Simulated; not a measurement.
# K2SbF6Mo, PBEsol with spin-orbit coupling: a self-consistent calculation at fixed positions

Program: an electronic-structure code (development build), plane waves with its own PAW datasets. The cell is a known structure type with other elements put in, then strained and with its atoms displaced. It was generated, and needn't be a real material.

## Input

Lengths are in Å, energies in eV and positions fractional. Keys for the starting density, mixing and convergence are left out.

```yaml
crystal:
  lattice:
    - [0.085247, 4.302157, 4.165261]
    - [4.481693, -0.061974, 4.312482]
    - [4.4348, 4.402486, -0.015081]
  atoms:
    - { symbol: K, position: [0.234613, 0.234969, 0.275847] }
    - { symbol: K, position: [0.727821, 0.730133, 0.755659] }
    - { symbol: Sb, position: [0.481127, 0.512674, 0.486737] }
    - { symbol: F, position: [0.744678, 0.256827, 0.220088] }
    - { symbol: F, position: [0.259384, 0.750627, 0.237387] }
    - { symbol: F, position: [0.252524, 0.742745, 0.751915] }
    - { symbol: F, position: [0.785522, 0.233064, 0.770125] }
    - { symbol: F, position: [0.229731, 0.2425, 0.741356] }
    - { symbol: F, position: [0.768942, 0.753997, 0.228988] }
    - { symbol: Mo, position: [0.989076, 0.995188, 0.008537] }
kpoints:
  mp_grid: { grid: [4, 4, 4], shift: [0.5, 0.0, 0.5] }
magnetization:
  noncollinear: true
  spin_orbit: true
scf:
  occupations: { method: fermi_dirac, width: 0.0563 }
hamiltonian:
  pseudopotentials: { kind: paw_fr }
  xc: pbesol
basis:
  ecutwfc: 420
```

## Result

- Free energy: -19144.4839 eV per cell, -1914.4484 eV per atom (its zero depends on the PAW datasets)
- Energy extrapolated to zero smearing: -19144.4233 eV per cell
- Valence electrons: 89
- k-points at the start of the run: 32
- Spin: spinor wavefunctions, with every site's spin moment under 0.01 μB

Electrons near each atom are the smooth valence density's integral over a sphere (radii in Å: K 1.40, Sb 1.40, F 0.96, Mo 1.40). The spheres may overlap, only waves up to 11 Å⁻¹ are summed, and the values aren't ionic charges.

| Atom | Electrons |
|---|---|
| K 1 | 7.82 |
| K 2 | 7.82 |
| Sb 3 | 13.09 |
| F 4 | 6.69 |
| F 5 | 6.72 |
| F 6 | 6.68 |
| F 7 | 6.72 |
| F 8 | 6.71 |
| F 9 | 6.74 |
| Mo 10 | 13.00 |

Long-wave Fourier components of the smooth valence density, as its integral over the cell times exp(-iG·r), in electrons:

| h k l | d, Å | Re | Im |
|---|---|---|---|
| 0 1 0 | 5.119 | -0.48 | 1.23 |
| 0 0 1 | 5.044 | 1.34 | -1.29 |
| 1 1 1 | 5.019 | 4.79 | -0.68 |
| 1 0 0 | 4.889 | 1.19 | -0.79 |
| 0 1 1 | 4.414 | 21.0 | 0.21 |
| 1 0 1 | 4.381 | 20.9 | 6.53 |
| 1 1 0 | 4.243 | 21.2 | -2.69 |
| 1 1 2 | 3.124 | 16.6 | 3.73 |
| 0 1 -1 | 3.107 | 16.1 | 0.56 |
| 1 2 1 | 3.107 | 16.2 | 0.33 |
| 1 -1 0 | 3.095 | 16.3 | 4.05 |
| 1 0 -1 | 3.013 | 15.6 | 3.97 |
| 2 1 1 | 2.992 | 15.8 | 8.02 |
| 0 2 1 | 2.676 | 0.03 | 0.73 |

A later search on this cell and these settings reached a state 63 meV per atom lower, so the state above isn't the ground state.
